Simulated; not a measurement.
# Pb2CoTeO6, r2SCAN: a self-consistent calculation at fixed positions

Program: an electronic-structure code (development build), plane waves with its own PAW datasets. The cell is a slab in vacuum. It was generated, and needn't be a real material.

## Input

Lengths are in Å, energies in eV and positions fractional. Keys for the starting density, mixing and convergence are left out.

```yaml
crystal:
  lattice:
    - [5.717741, 0.0, 0.0]
    - [-0.010091, -5.619042, 0.0]
    - [0.0, 0.0, 11.880447]
  atoms:
    - { symbol: Pb, position: [0.63987, 0.113225, 0.254435] }
    - { symbol: Pb, position: [0.125304, 0.604738, 0.243587] }
    - { symbol: Co, position: [0.12955, 0.118367, 0.081872] }
    - { symbol: Te, position: [0.616571, 0.623202, 0.080888] }
    - { symbol: O, position: [0.385469, 0.384551, 0.0859] }
    - { symbol: O, position: [0.637744, 0.613907, 0.235601] }
    - { symbol: O, position: [0.853174, 0.860664, 0.073923] }
    - { symbol: O, position: [0.129871, 0.100052, 0.256154] }
    - { symbol: O, position: [0.38313, 0.854703, 0.081786] }
    - { symbol: O, position: [0.872271, 0.374175, 0.082841] }
kpoints:
  mp_grid: { grid: [3, 3, 1], shift: [0.0, 0.0, 0.0] }
magnetization:
  spin_polarized: false
scf:
  occupations: { method: fermi_dirac }
  lower_state_search: "off"
hamiltonian:
  pseudopotentials: { kind: paw }
  xc: r2scan
basis:
  ecutwfc: 500
```

## Result

- Free energy: -39370.3995 eV per cell, -3937.0399 eV per atom (its zero depends on the PAW datasets)
- Energy extrapolated to zero smearing: -39370.3618 eV per cell
- Valence electrons: 97
- k-points at the start of the run: 5
- Spin: not polarised

Electrons near each atom are the smooth valence density's integral over a sphere (radii in Å: Pb 1.40, Co 1.39, Te 1.40, O 0.95). The spheres may overlap, only waves up to 11 Å⁻¹ are summed, and the values aren't ionic charges.

| Atom | Electrons |
|---|---|
| Pb 1 | 11.66 |
| Pb 2 | 11.68 |
| Co 3 | 16.27 |
| Te 4 | 15.26 |
| O 5 | 5.72 |
| O 6 | 5.76 |
| O 7 | 5.69 |
| O 8 | 5.47 |
| O 9 | 5.74 |
| O 10 | 5.63 |

Long-wave Fourier components of the smooth valence density, as its integral over the cell times exp(-iG·r), in electrons:

| h k l | d, Å | Re | Im |
|---|---|---|---|
| 0 0 1 | 11.880 | 49.1 | -65.5 |
| 0 0 2 | 5.940 | -7.34 | -44.7 |
| 1 0 0 | 5.718 | 0.66 | -0.41 |
| 0 1 0 | 5.619 | 0.70 | -0.21 |
| 1 0 1 | 5.152 | -0.28 | -1.67 |
| 1 0 -1 | 5.152 | 0.13 | -0.24 |
| 0 1 1 | 5.080 | -0.83 | 0.68 |
| 0 1 -1 | 5.080 | 0.32 | 1.07 |
| 1 0 2 | 4.120 | -2.18 | -0.94 |
| 1 0 -2 | 4.120 | 1.20 | -1.01 |
| 0 1 2 | 4.082 | 1.70 | 1.67 |
| 0 1 -2 | 4.082 | 0.27 | -0.87 |
| 1 -1 0 | 4.011 | 16.7 | 1.58 |
| 1 1 0 | 4.004 | 0.49 | -16.8 |

This state isn't known to be the ground state.
